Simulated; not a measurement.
# Si2Hg2S4, a composed functional: a self-consistent calculation at fixed positions

Program: an electronic-structure code (development build), plane waves with its own PAW datasets. The cell is a known structure type with other elements put in, at an estimated volume. It was generated, and needn't be a real material.

## Input

Lengths are in Å, energies in eV and positions fractional. Keys for the starting density, mixing and convergence are left out.

```yaml
crystal:
  lattice:
    - [0.0, 5.310448, 0.0]
    - [5.829514, -2.655224, 0.0]
    - [2.738374, 2.655224, -6.088878]
  atoms:
    - { symbol: Si, position: [0.034, 0.709, 0.641] }
    - { symbol: Si, position: [0.966, 0.291, 0.359] }
    - { symbol: Hg, position: [0.254, 0.0, 0.0] }
    - { symbol: Hg, position: [0.746, 0.0, 0.0] }
    - { symbol: S, position: [0.259, 0.219, 0.701] }
    - { symbol: S, position: [0.741, 0.781, 0.299] }
    - { symbol: S, position: [0.416, 0.74, 0.908] }
    - { symbol: S, position: [0.584, 0.26, 0.092] }
kpoints:
  mp_grid: { grid: [4, 4, 3], shift: [0.0, 0.0, 0.0] }
magnetization:
  spin_polarized: false
scf:
  occupations: { method: fermi_dirac, width: 0.0176 }
  lower_state_search: "off"
hamiltonian:
  pseudopotentials: { kind: paw }
  xc:
    exchange: { pbe: { weight: 1.0, kappa: 1.088, mu: 0.167 } }
    correlation: pbesol
basis:
  ecutwfc: 420
```

## Result

- Free energy: -32326.4599 eV per cell, -4040.8075 eV per atom (its zero depends on the PAW datasets)
- Energy extrapolated to zero smearing: -32326.4595 eV per cell
- Valence electrons: 72
- k-points at the start of the run: 26
- Spin: not polarised

Electrons near each atom are the smooth valence density's integral over a sphere (radii in Å: Si 1.40, Hg 1.40, S 1.32). The spheres may overlap, only waves up to 11 Å⁻¹ are summed, and the values aren't ionic charges.

| Atom | Electrons |
|---|---|
| Si 1 | 2.39 |
| Si 2 | 2.39 |
| Hg 3 | 19.30 |
| Hg 4 | 19.30 |
| S 5 | 5.40 |
| S 6 | 5.40 |
| S 7 | 5.48 |
| S 8 | 5.48 |

Long-wave Fourier components of the smooth valence density, as its integral over the cell times exp(-iG·r), in electrons:

| h k l | d, Å | Re | Im |
|---|---|---|---|
| 0 0 1 | 6.089 | 36.9 | 0.00 |
| 0 1 0 | 5.317 | 33.7 | 0.00 |
| 0 1 1 | 5.198 | 33.2 | 0.00 |
| 1 0 1 | 4.729 | 1.81 | 0.00 |
| 1 -1 0 | 4.729 | 1.81 | 0.00 |
| 1 0 0 | 4.175 | -4.54 | 0.00 |
| 1 -1 1 | 4.175 | -4.54 | 0.00 |
| 1 0 2 | 3.410 | -4.37 | 0.00 |
| 1 -1 -1 | 3.410 | -4.37 | 0.00 |
| 0 1 -1 | 3.377 | 26.2 | 0.00 |
| 0 1 2 | 3.286 | 18.9 | 0.00 |
| 1 1 1 | 3.119 | 5.51 | 0.00 |
| 1 -2 0 | 3.119 | 5.50 | 0.00 |
| 0 0 2 | 3.044 | 22.6 | 0.00 |

This state isn't known to be the ground state.
